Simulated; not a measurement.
# S4Bi4I4, PBE: a self-consistent calculation at fixed positions

Program: an electronic-structure code (development build), plane waves with its own PAW datasets. The cell is a known structure type with other elements put in, then strained and with its atoms displaced. It was generated, and needn't be a real material.

## Input

Lengths are in Å, energies in eV and positions fractional. Keys for the starting density, mixing and convergence are left out.

```yaml
crystal:
  lattice:
    - [8.577434, -0.09906, -0.116007]
    - [-0.11778, 10.085948, 0.124685]
    - [-0.055825, 0.050465, 4.118941]
  atoms:
    - { symbol: S, position: [0.837548, 0.0465, 0.240829] }
    - { symbol: S, position: [0.163338, 0.953611, 0.759314] }
    - { symbol: S, position: [0.345909, 0.46294, 0.259851] }
    - { symbol: S, position: [0.655523, 0.557333, 0.720608] }
    - { symbol: Bi, position: [0.096728, 0.129198, 0.250784] }
    - { symbol: Bi, position: [0.878063, 0.87321, 0.749917] }
    - { symbol: Bi, position: [0.614815, 0.365341, 0.2494] }
    - { symbol: Bi, position: [0.376339, 0.622336, 0.76877] }
    - { symbol: I, position: [0.516794, 0.832341, 0.262806] }
    - { symbol: I, position: [0.491049, 0.186137, 0.760247] }
    - { symbol: I, position: [0.005773, 0.683179, 0.257859] }
    - { symbol: I, position: [0.989086, 0.330102, 0.738055] }
kpoints:
  mp_grid: { grid: [2, 2, 5], shift: [0.0, 0.0, 0.0] }
magnetization:
  spin_polarized: false
scf:
  occupations: { method: fermi_dirac }
  lower_state_search: "off"
hamiltonian:
  pseudopotentials: { kind: paw }
  xc: pbe
basis:
  ecutwfc: 420
```

## Result

- Free energy: -83249.5680 eV per cell, -6937.4640 eV per atom (its zero depends on the PAW datasets)
- Energy extrapolated to zero smearing: -83249.5679 eV per cell
- Valence electrons: 152
- k-points at the start of the run: 12
- Spin: not polarised

Electrons near each atom are the smooth valence density's integral over a sphere (radii in Å: S 1.32, Bi 1.40, I 1.40). The spheres may overlap, only waves up to 11 Å⁻¹ are summed, and the values aren't ionic charges.

| Atom | Electrons |
|---|---|
| S 1 | 5.43 |
| S 2 | 5.28 |
| S 3 | 5.39 |
| S 4 | 5.29 |
| Bi 5 | 12.82 |
| Bi 6 | 12.71 |
| Bi 7 | 12.73 |
| Bi 8 | 12.76 |
| I 9 | 15.10 |
| I 10 | 15.14 |
| I 11 | 15.12 |
| I 12 | 15.12 |

Long-wave Fourier components of the smooth valence density, as its integral over the cell times exp(-iG·r), in electrons:

| h k l | d, Å | Re | Im |
|---|---|---|---|
| 0 1 0 | 10.082 | 0.04 | -0.40 |
| 1 0 0 | 8.573 | 0.64 | 2.40 |
| 1 -1 0 | 6.606 | 10.2 | 1.42 |
| 1 1 0 | 6.459 | 10.4 | 3.02 |
| 0 2 0 | 5.041 | -20.3 | 2.36 |
| 1 -2 0 | 4.389 | 22.7 | -0.29 |
| 1 2 0 | 4.303 | -22.8 | -3.19 |
| 2 0 0 | 4.287 | 49.9 | 0.25 |
| 0 0 1 | 4.117 | -1.09 | -0.17 |
| 2 -1 0 | 3.978 | 19.3 | 2.10 |
| 2 1 0 | 3.913 | -17.4 | -4.85 |
| 0 1 1 | 3.844 | 12.0 | -3.07 |
| 0 1 -1 | 3.780 | -10.3 | 1.63 |
| 1 0 -1 | 3.750 | -3.22 | -0.66 |

This state isn't known to be the ground state.
